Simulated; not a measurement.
# Co4As4Se4, PBE: a self-consistent calculation at fixed positions

Program: an electronic-structure code (development build), plane waves with its own PAW datasets. The cell is a known structure type with other elements put in, at an estimated volume. It was generated, and needn't be a real material.

## Input

Lengths are in Å, energies in eV and positions fractional. Keys for the starting density, mixing and convergence are left out.

```yaml
crystal:
  lattice:
    - [5.754299, 0.0, 0.0]
    - [0.0, 5.760379, 0.0]
    - [0.0, 0.0, 5.752134]
  atoms:
    - { symbol: Co, position: [0.99504, 0.25909, 0.0] }
    - { symbol: Co, position: [0.00496, 0.74091, 0.5] }
    - { symbol: Co, position: [0.50496, 0.25909, 0.5] }
    - { symbol: Co, position: [0.49504, 0.74091, 0.0] }
    - { symbol: As, position: [0.61885, 0.86935, 0.61669] }
    - { symbol: As, position: [0.38115, 0.13065, 0.11669] }
    - { symbol: As, position: [0.88115, 0.86935, 0.11669] }
    - { symbol: As, position: [0.11885, 0.13065, 0.61669] }
    - { symbol: Se, position: [0.38266, 0.63129, 0.37996] }
    - { symbol: Se, position: [0.61734, 0.36871, 0.87996] }
    - { symbol: Se, position: [0.11734, 0.63129, 0.87996] }
    - { symbol: Se, position: [0.88266, 0.36871, 0.37996] }
kpoints:
  mp_grid: { grid: [3, 3, 3], shift: [0.0, 0.5, 0.0] }
magnetization:
  spin_polarized: false
scf:
  occupations: { method: fermi_dirac }
  lower_state_search: "off"
hamiltonian:
  pseudopotentials: { kind: paw }
  xc: pbe
basis:
  ecutwfc: 420
```

## Result

- Free energy: -61809.5089 eV per cell, -5150.7924 eV per atom (its zero depends on the PAW datasets)
- Energy extrapolated to zero smearing: -61809.5004 eV per cell
- Valence electrons: 192
- k-points at the start of the run: 8
- Spin: not polarised

Electrons near each atom are the smooth valence density's integral over a sphere (radii in Å: Co 1.39, As 1.40, Se 1.40). The spheres may overlap, only waves up to 11 Å⁻¹ are summed, and the values aren't ionic charges.

| Atom | Electrons |
|---|---|
| Co 1 | 17.06 |
| Co 2 | 17.06 |
| Co 3 | 17.06 |
| Co 4 | 17.06 |
| As 5 | 14.18 |
| As 6 | 14.18 |
| As 7 | 14.18 |
| As 8 | 14.18 |
| Se 9 | 15.28 |
| Se 10 | 15.28 |
| Se 11 | 15.28 |
| Se 12 | 15.28 |

Long-wave Fourier components of the smooth valence density, as the integral over the cell of the density times exp(-iG·r), in electrons:

| h k l | d, Å | Re | Im |
|---|---|---|---|
| 0 1 0 | 5.760 | -5.95 | 0.00 |
| 1 1 0 | 4.071 | 3.38 | 0.00 |
| 1 -1 0 | 4.071 | -3.38 | 0.00 |
| 1 1 1 | 3.323 | -1.81 | -17.7 |
| 1 1 -1 | 3.323 | 1.81 | -17.7 |
| 1 -1 1 | 3.323 | 1.81 | 17.7 |
| 1 -1 -1 | 3.323 | -1.81 | 17.7 |
| 0 2 0 | 2.880 | -55.3 | 0.00 |
| 2 0 0 | 2.877 | 56.4 | 0.00 |
| 0 0 2 | 2.876 | 56.2 | 3.40 |
| 1 2 0 | 2.576 | -50.6 | 0.00 |
| 1 -2 0 | 2.576 | 50.6 | 0.00 |
| 2 1 0 | 2.574 | -3.21 | 0.00 |
| 2 -1 0 | 2.574 | -3.21 | 0.00 |

This state isn't known to be the ground state. Spin polarisation was switched off, and a magnetic state may lie much lower.
